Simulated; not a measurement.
# Sb4Rh4PtMn3, PBE: a self-consistent calculation at fixed positions

Program: an electronic-structure code (development build), plane waves with its own PAW datasets. The cell is a crystal's, with a point defect. It was generated, and needn't be a real material.

## Input

Lengths are in Å, energies in eV and positions fractional. Keys for the starting density, mixing and convergence are left out.

```yaml
crystal:
  lattice:
    - [-3.213261, 3.438936, 6.38754]
    - [2.835098, -3.132563, 6.045272]
    - [3.02616, 3.287729, -0.017948]
  atoms:
    - { symbol: Sb, position: [0.981088, 0.010669, 0.042513] }
    - { symbol: Sb, position: [0.008762, 0.463752, 0.448615] }
    - { symbol: Sb, position: [0.508771, 0.011215, 0.456267] }
    - { symbol: Sb, position: [0.514889, 0.529363, 0.009297] }
    - { symbol: Rh, position: [0.114799, 0.144716, 0.450567], spin: 1.0 }
    - { symbol: Rh, position: [0.134437, 0.651645, 0.074935], spin: 1.0 }
    - { symbol: Rh, position: [0.610131, 0.169531, 0.009698], spin: 1.0 }
    - { symbol: Rh, position: [0.626934, 0.614025, 0.518123], spin: 1.0 }
    - { symbol: Pt, position: [0.246626, 0.257347, 0.015737] }
    - { symbol: Mn, position: [0.238348, 0.757793, 0.515587], spin: 4.5 }
    - { symbol: Mn, position: [0.731543, 0.276731, 0.539028], spin: 4.5 }
    - { symbol: Mn, position: [0.741065, 0.75612, 0.02997], spin: 4.5 }
kpoints:
  mp_grid: { grid: [3, 3, 4], shift: [0.5, 0.5, 0.0] }
magnetization:
  spin_polarized: true
scf:
  occupations: { method: fermi_dirac, width: 0.0895 }
hamiltonian:
  pseudopotentials: { kind: paw }
  xc: pbe
basis:
  ecutwfc: 420
```

## Result

- Free energy: -75768.0138 eV per cell, -6314.0012 eV per atom (its zero depends on the PAW datasets)
- Energy extrapolated to zero smearing: -75767.9132 eV per cell
- Valence electrons: 191
- k-points at the start of the run: 19
- Spin: collinear
- Total spin moment of the cell: about 12.2 μB

Electrons near each atom are the smooth valence density's integral over a sphere (radii in Å: Sb 1.40, Rh 1.40, Pt 1.40, Mn 1.40). The spheres may overlap, only waves up to 11 Å⁻¹ are summed, and the values aren't ionic charges. The spin moments are the program's own, from other spheres that don't overlap.

| Atom | Electrons | Spin moment, μB |
|---|---|---|
| Sb 1 | 13.20 | -0.01 |
| Sb 2 | 13.40 | -0.02 |
| Sb 3 | 13.09 | -0.06 |
| Sb 4 | 13.32 | -0.04 |
| Rh 5 | 16.70 | 0.10 |
| Rh 6 | 16.40 | 0.17 |
| Rh 7 | 16.40 | 0.11 |
| Rh 8 | 16.50 | 0.14 |
| Pt 9 | 16.94 | 0.11 |
| Mn 10 | 14.11 | 3.68 |
| Mn 11 | 14.31 | 3.44 |
| Mn 12 | 14.03 | 3.91 |

Long-wave Fourier components of the smooth valence density, as its integral over the cell times exp(-iG·r), in electrons:

| h k l | d, Å | Re | Im |
|---|---|---|---|
| 1 0 0 | 7.502 | -1.94 | -0.58 |
| 0 1 0 | 6.969 | -5.02 | -7.66 |
| 1 1 0 | 6.202 | 3.66 | -4.30 |
| 0 0 1 | 4.453 | 1.69 | -19.6 |
| 1 -1 0 | 4.440 | 3.19 | -1.74 |
| 1 0 1 | 3.939 | -10.7 | -10.6 |
| 0 1 -1 | 3.882 | 0.75 | 4.42 |
| 2 1 0 | 3.865 | 2.83 | 2.31 |
| 2 0 0 | 3.751 | -4.05 | -57.8 |
| 1 0 -1 | 3.728 | 5.16 | 9.39 |
| 1 2 0 | 3.642 | -3.45 | 13.7 |
| 1 1 -1 | 3.639 | -6.43 | 36.4 |
| 0 1 1 | 3.635 | 3.84 | -0.89 |
| 1 1 1 | 3.595 | 0.98 | 53.7 |

This state isn't known to be the ground state.
